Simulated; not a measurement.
# SmCl2, r2SCAN +U with spin-orbit coupling: a self-consistent calculation at fixed positions

Program: an electronic-structure code (development build), plane waves with its own PAW datasets. The cell is a known structure type with other elements put in, at an estimated volume, with no exact symmetry. It was generated, and needn't be a real material.

## Input

Lengths are in Å, energies in eV and positions fractional. Keys for the starting density, mixing and convergence are left out.

```yaml
crystal:
  lattice:
    - [0.0, 3.40422508, 3.40422508]
    - [3.40422508, 0.0, 3.40422508]
    - [3.40422508, 3.40422508, 0.0]
  atoms:
    - { symbol: Sm, position: [0.989910535, 0.014485825, 0.992216124] }
    - { symbol: Cl, position: [0.242853458, 0.234385347, 0.261054696] }
    - { symbol: Cl, position: [0.742472532, 0.736948481, 0.745654316] }
kpoints:
  mp_grid: { grid: [5, 5, 5], shift: [0.0, 0.0, 0.0] }
magnetization:
  noncollinear: true
  spin_orbit: true
scf:
  occupations: { method: gaussian, width: 0.0285 }
hamiltonian:
  pseudopotentials: { kind: paw_fr }
  xc: r2scan
  hubbard:
    projectors: all-electron-ortho-atomic
    sites: [{ species: Sm, l: f, u_eff: 4.06 }]
basis:
  ecutwfc: 500
```

## Result

- Free energy: -10409.8516 eV per cell, -3469.9505 eV per atom (its zero depends on the PAW datasets)
- Energy extrapolated to zero smearing: -10409.8516 eV per cell
- Valence electrons: 30
- k-points at the start of the run: 63
- Spin: spinor wavefunctions, with every site's spin moment under 0.01 μB

Electrons near each atom are the smooth valence density's integral over a sphere (radii in Å: Sm 1.40, Cl 1.28). The spheres may overlap, only waves up to 11 Å⁻¹ are summed, and the values aren't ionic charges.

| Atom | Electrons |
|---|---|
| Sm 1 | 13.76 |
| Cl 2 | 6.31 |
| Cl 3 | 6.31 |

Eigenvalues of the Hubbard occupation matrices (spin and orbital together):

- Sm 1 4f: 0.00 0.00 0.00 0.00 0.00 0.00 0.01 0.01 1.00 1.00 1.00 1.00 1.00 1.00

Long-wave Fourier components of the smooth valence density, as the integral over the cell of the density times exp(-iG·r), in electrons:

| h k l | d, Å | Re | Im |
|---|---|---|---|
| 0 0 1 | 3.931 | 10.4 | 0.54 |
| 0 1 0 | 3.931 | 10.9 | -0.98 |
| 1 0 0 | 3.931 | 10.8 | 0.69 |
| 1 1 1 | 3.931 | 11.3 | 0.28 |
| 0 1 1 | 3.404 | 1.51 | -1.00 |
| 1 0 1 | 3.404 | 1.44 | 0.91 |
| 1 1 0 | 3.404 | 1.57 | -1.43 |
| 0 1 -1 | 2.407 | 11.6 | -0.45 |
| 1 0 -1 | 2.407 | 11.7 | 0.42 |
| 1 1 2 | 2.407 | 11.7 | 0.93 |
| 1 2 1 | 2.407 | 11.6 | 0.48 |
| 1 -1 0 | 2.407 | 11.7 | 0.87 |
| 2 1 1 | 2.407 | 11.7 | 1.36 |
| 0 1 2 | 2.053 | 5.80 | 0.04 |

A later search on this cell and these settings reached a state 1755 meV per atom lower, so the state above isn't the ground state. An open f shell has many self-consistent states, and a run often ends in a higher one.
